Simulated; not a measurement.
# ThPd2Ge2, a composed functional: a self-consistent calculation at fixed positions

Program: an electronic-structure code (development build), plane waves with its own PAW datasets. The cell matches entry 1539345 of the Crystallography Open Database, at 1.016 times its volume per atom.

## Input

Lengths are in Å, energies in eV and positions fractional. Keys for the starting density, mixing and convergence are left out.

```yaml
crystal:
  lattice:
    - [0.0, 4.317591, 0.0]
    - [4.317591, 0.0, 0.0]
    - [2.158796, 2.158796, -5.078573]
  atoms:
    - { symbol: Th, position: [0.0, 0.0, 0.0] }
    - { symbol: Pd, position: [0.75, 0.25, 0.5] }
    - { symbol: Pd, position: [0.25, 0.75, 0.5] }
    - { symbol: Ge, position: [0.375, 0.375, 0.25] }
    - { symbol: Ge, position: [0.625, 0.625, 0.75] }
kpoints:
  mp_grid: { grid: [3, 3, 2], shift: [0, 0, 0] }
magnetization:
  spin_polarized: false
scf:
  occupations: { method: fermi_dirac }
hamiltonian:
  pseudopotentials: { kind: paw }
  xc: { preset: r2scan0, exx: 0.069 }
basis:
  ecutwfc: 500
```

## Result

The hybrid ran on the mesh above. Its free energy and density were then corrected to a 5×5×4 mesh, by adding the change that an r2SCAN run showed between the two meshes.

- Free energy: -35824.0801 eV per cell, -7164.8160 eV per atom (its zero depends on the PAW datasets)
- Valence electrons: 76
- k-points at the start of the run: 8
- Spin: not polarised

Electrons near each atom are the smooth valence density's integral over a sphere (radii in Å: Th 1.40, Pd 1.40, Ge 1.40). The spheres may overlap, only waves up to 11 Å⁻¹ are summed, and the values aren't ionic charges.

| Atom | Electrons |
|---|---|
| Th 1 | 8.40 |
| Pd 2 | 17.57 |
| Pd 3 | 17.57 |
| Ge 4 | 13.26 |
| Ge 5 | 13.26 |

Long-wave Fourier components of the smooth valence density, as its integral over the cell times exp(-iG·r), in electrons:

| h k l | d, Å | Re | Im |
|---|---|---|---|
| 0 0 1 | 5.079 | -23.0 | 0.00 |
| 0 1 0 | 3.974 | -9.79 | 0.00 |
| 0 1 1 | 3.974 | -9.80 | 0.00 |
| 1 0 0 | 3.974 | -9.79 | 0.00 |
| 1 0 1 | 3.974 | -9.80 | 0.00 |
| 1 1 1 | 3.053 | -0.38 | 0.00 |
| 1 -1 0 | 3.053 | -0.38 | 0.00 |
| 0 1 2 | 2.664 | 15.5 | 0.00 |
| 0 1 -1 | 2.664 | 15.5 | 0.00 |
| 1 0 2 | 2.664 | 15.5 | 0.00 |
| 1 0 -1 | 2.664 | 15.5 | 0.00 |
| 1 1 0 | 2.617 | 23.4 | 0.00 |
| 1 1 2 | 2.617 | 23.4 | 0.00 |
| 1 -1 1 | 2.617 | 23.4 | 0.00 |

This state isn't known to be the ground state.
